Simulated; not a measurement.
# Au4B2, r2SCANh: a self-consistent calculation at fixed positions

Program: an electronic-structure code (development build), plane waves with its own PAW datasets. The cell is a known structure type with other elements put in, then strained and with its atoms displaced. It was generated, and needn't be a real material.

## Input

Lengths are in Å, energies in eV and positions fractional. Keys for the starting density, mixing and convergence are left out.

```yaml
crystal:
  lattice:
    - [0.002046, 3.423891, 3.459084]
    - [3.469857, 0.008385, 3.452745]
    - [3.474978, 3.422672, 0.003265]
  atoms:
    - { symbol: Au, position: [0.662383, 0.593187, 0.59839] }
    - { symbol: Au, position: [0.144312, 0.558623, 0.65093] }
    - { symbol: Au, position: [0.613149, 0.662932, 0.095284] }
    - { symbol: Au, position: [0.639229, 0.155305, 0.573478] }
    - { symbol: B, position: [0.018333, 0.013525, 0.010039] }
    - { symbol: B, position: [0.246454, 0.262338, 0.216109] }
kpoints:
  mp_grid: { grid: [3, 3, 3], shift: [0, 0, 0] }
magnetization:
  spin_polarized: false
scf:
  occupations: { method: fermi_dirac }
hamiltonian:
  pseudopotentials: { kind: paw }
  xc: r2scanh
basis:
  ecutwfc: 500
```

## Result

The hybrid ran on the mesh above. Its free energy and density were then corrected to a 5×5×5 mesh, by adding the change that an r2SCAN run showed between the two meshes.

- Free energy: -52947.2189 eV per cell, -8824.5365 eV per atom (its zero depends on the PAW datasets)
- Valence electrons: 82
- k-points at the start of the run: 14
- Spin: not polarised

Electrons near each atom are the smooth valence density's integral over a sphere (radii in Å: Au 1.40, B 1.15). The spheres may overlap, only waves up to 11 Å⁻¹ are summed, and the values aren't ionic charges.

| Atom | Electrons |
|---|---|
| Au 1 | 18.75 |
| Au 2 | 18.80 |
| Au 3 | 18.66 |
| Au 4 | 18.90 |
| B 5 | 2.13 |
| B 6 | 2.12 |

Long-wave Fourier components of the smooth valence density, as its integral over the cell times exp(-iG·r), in electrons:

| h k l | d, Å | Re | Im |
|---|---|---|---|
| 1 1 1 | 3.987 | -18.0 | -19.5 |
| 1 0 0 | 3.984 | -16.8 | 19.2 |
| 0 0 1 | 3.982 | -18.8 | 16.3 |
| 0 1 0 | 3.974 | -22.9 | 11.4 |
| 0 1 1 | 3.471 | 6.95 | 0.74 |
| 1 1 0 | 3.454 | -2.82 | -1.10 |
| 1 0 1 | 3.419 | 2.45 | -1.16 |
| 1 0 -1 | 2.450 | -0.02 | -7.03 |
| 1 2 1 | 2.447 | 0.38 | 1.05 |
| 1 1 2 | 2.438 | 1.33 | -1.66 |
| 1 -1 0 | 2.433 | 1.51 | 2.84 |
| 2 1 1 | 2.433 | 1.32 | 1.21 |
| 0 1 -1 | 2.427 | 1.93 | 13.8 |
| 1 2 2 | 2.091 | 12.3 | -9.63 |

This state isn't known to be the ground state.
